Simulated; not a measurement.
# S2Ce2F2, r2SCAN: a self-consistent calculation at fixed positions

Program: an electronic-structure code (development build), plane waves with its own PAW datasets. The cell is a slab in vacuum. It was generated, and needn't be a real material.

## Input

Lengths are in Å, energies in eV and positions fractional. Keys for the starting density, mixing and convergence are left out.

```yaml
crystal:
  lattice:
    - [7.04451, 0.0, 0.0]
    - [-0.011997, -5.796541, 0.0]
    - [0.0, 0.0, 18.45881072]
  atoms:
    - { symbol: S, position: [0.645883, 0.127909, 0.46062456], spin: 0.0 }
    - { symbol: S, position: [0.333199, 0.607155, 0.46094586], spin: 0.0 }
    - { symbol: Ce, position: [0.24086, 0.146134, 0.46048471], spin: 1.0 }
    - { symbol: Ce, position: [0.786519, 0.620052, 0.46556229], spin: 1.0 }
    - { symbol: F, position: [0.002546, 0.860245, 0.5395153], spin: 0.0 }
    - { symbol: F, position: [0.002089, 0.379848, 0.53763935], spin: 0.0 }
kpoints:
  mp_grid: { grid: [3, 3, 1], shift: [0.5, 0.0, 0.0] }
magnetization:
  spin_polarized: true
scf:
  occupations: { method: fermi_dirac, width: 0.103 }
hamiltonian:
  pseudopotentials: { kind: paw }
  xc: r2scan
efield:
  axis: 3
  dipole_correction: true
  amplitude: -0.289
basis:
  ecutwfc: 500
```

## Result

- Free energy: -16618.6191 eV per cell, -2769.7698 eV per atom (its zero depends on the PAW datasets)
- Energy extrapolated to zero smearing: -16618.6016 eV per cell
- Valence electrons: 50
- k-points at the start of the run: 5
- Spin: collinear
- Total spin moment of the cell: about 2.0 μB

Electrons near each atom are the smooth valence density's integral over a sphere (radii in Å: S 1.32, Ce 1.40, F 0.96). The spheres may overlap, only waves up to 11 Å⁻¹ are summed, and the values aren't ionic charges. The spin moments are the program's own, from other spheres that don't overlap.

| Atom | Electrons | Spin moment, μB |
|---|---|---|
| S 1 | 5.25 | -0.05 |
| S 2 | 5.24 | -0.06 |
| Ce 3 | 9.15 | 0.99 |
| Ce 4 | 9.10 | 1.00 |
| F 5 | 6.66 | -0.01 |
| F 6 | 6.67 | -0.01 |

Long-wave Fourier components of the smooth valence density, as the integral over the cell of the density times exp(-iG·r), in electrons:

| h k l | d, Å | Re | Im |
|---|---|---|---|
| 0 0 1 | 18.459 | -47.6 | -4.62 |
| 0 0 2 | 9.229 | 41.0 | 8.04 |
| 1 0 0 | 7.045 | 10.3 | -0.84 |
| 1 0 1 | 6.582 | -10.4 | 5.16 |
| 1 0 -1 | 6.582 | -9.68 | -3.68 |
| 0 0 3 | 6.153 | -31.6 | -9.51 |
| 0 1 0 | 5.796 | -2.11 | -0.89 |
| 1 0 2 | 5.600 | 9.89 | -8.67 |
| 1 0 -2 | 5.600 | 8.58 | 7.75 |
| 0 1 1 | 5.530 | 1.33 | 0.91 |
| 0 1 -1 | 5.530 | 2.79 | 0.70 |
| 0 1 2 | 4.909 | -0.60 | -0.76 |
| 0 1 -2 | 4.909 | -3.24 | -0.41 |
| 1 0 3 | 4.634 | -8.64 | 11.0 |

This state isn't known to be the ground state. An open f shell has many self-consistent states, and a run often ends in a higher one.
